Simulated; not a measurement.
# TlSr3, r2SCAN: a self-consistent calculation at fixed positions

Program: an electronic-structure code (development build), plane waves with its own PAW datasets. The cell is a known structure type with other elements put in, then strained and with its atoms displaced. It was generated, and needn't be a real material.

## Input

Lengths are in Å, energies in eV and positions fractional. Keys for the starting density, mixing and convergence are left out.

```yaml
crystal:
  lattice:
    - [5.117301, -0.067783, -0.058173]
    - [-0.067783, 4.993303, 0.032009]
    - [-0.058173, 0.032009, 5.006314]
  atoms:
    - { symbol: Tl, position: [0.991569, 0.987389, 0.003755] }
    - { symbol: Sr, position: [0.988863, 0.497383, 0.498559] }
    - { symbol: Sr, position: [0.514102, 0.97675, 0.519172] }
    - { symbol: Sr, position: [0.51431, 0.513286, 0.009971] }
kpoints:
  mp_grid: { grid: [4, 4, 4], shift: [0.0, 0.0, 0.0] }
magnetization:
  spin_polarized: false
scf:
  occupations: { method: fermi_dirac }
  lower_state_search: "off"
hamiltonian:
  pseudopotentials: { kind: paw }
  xc: r2scan
basis:
  ecutwfc: 500
```

## Result

- Free energy: -22124.0393 eV per cell, -5531.0098 eV per atom (its zero depends on the PAW datasets)
- Energy extrapolated to zero smearing: -22123.9730 eV per cell
- Valence electrons: 43
- k-points at the start of the run: 36
- Spin: not polarised

Electrons near each atom are the smooth valence density's integral over a sphere (radii in Å: Tl 1.40, Sr 1.40). The spheres may overlap, only waves up to 11 Å⁻¹ are summed, and the values aren't ionic charges.

| Atom | Electrons |
|---|---|
| Tl 1 | 11.42 |
| Sr 2 | 8.11 |
| Sr 3 | 8.11 |
| Sr 4 | 8.11 |

Long-wave Fourier components of the smooth valence density, as its integral over the cell times exp(-iG·r), in electrons:

| h k l | d, Å | Re | Im |
|---|---|---|---|
| 1 0 0 | 5.115 | 3.16 | 2.34 |
| 0 0 1 | 5.005 | 3.15 | 0.11 |
| 0 1 0 | 4.992 | 3.04 | 2.31 |
| 1 -1 0 | 3.621 | 3.03 | 0.73 |
| 1 0 -1 | 3.619 | 2.85 | 0.63 |
| 0 1 1 | 3.556 | 2.87 | 1.25 |
| 1 0 1 | 3.537 | 2.76 | -0.48 |
| 1 1 0 | 3.526 | 2.66 | -0.62 |
| 0 1 -1 | 3.513 | 2.94 | -0.42 |
| 1 -1 -1 | 2.969 | 20.2 | -0.08 |
| 1 -1 1 | 2.899 | 19.4 | -1.87 |
| 1 1 -1 | 2.892 | 19.4 | 1.65 |
| 1 1 1 | 2.873 | 19.3 | -0.15 |
| 2 0 0 | 2.558 | 16.8 | -0.20 |

This state isn't known to be the ground state.
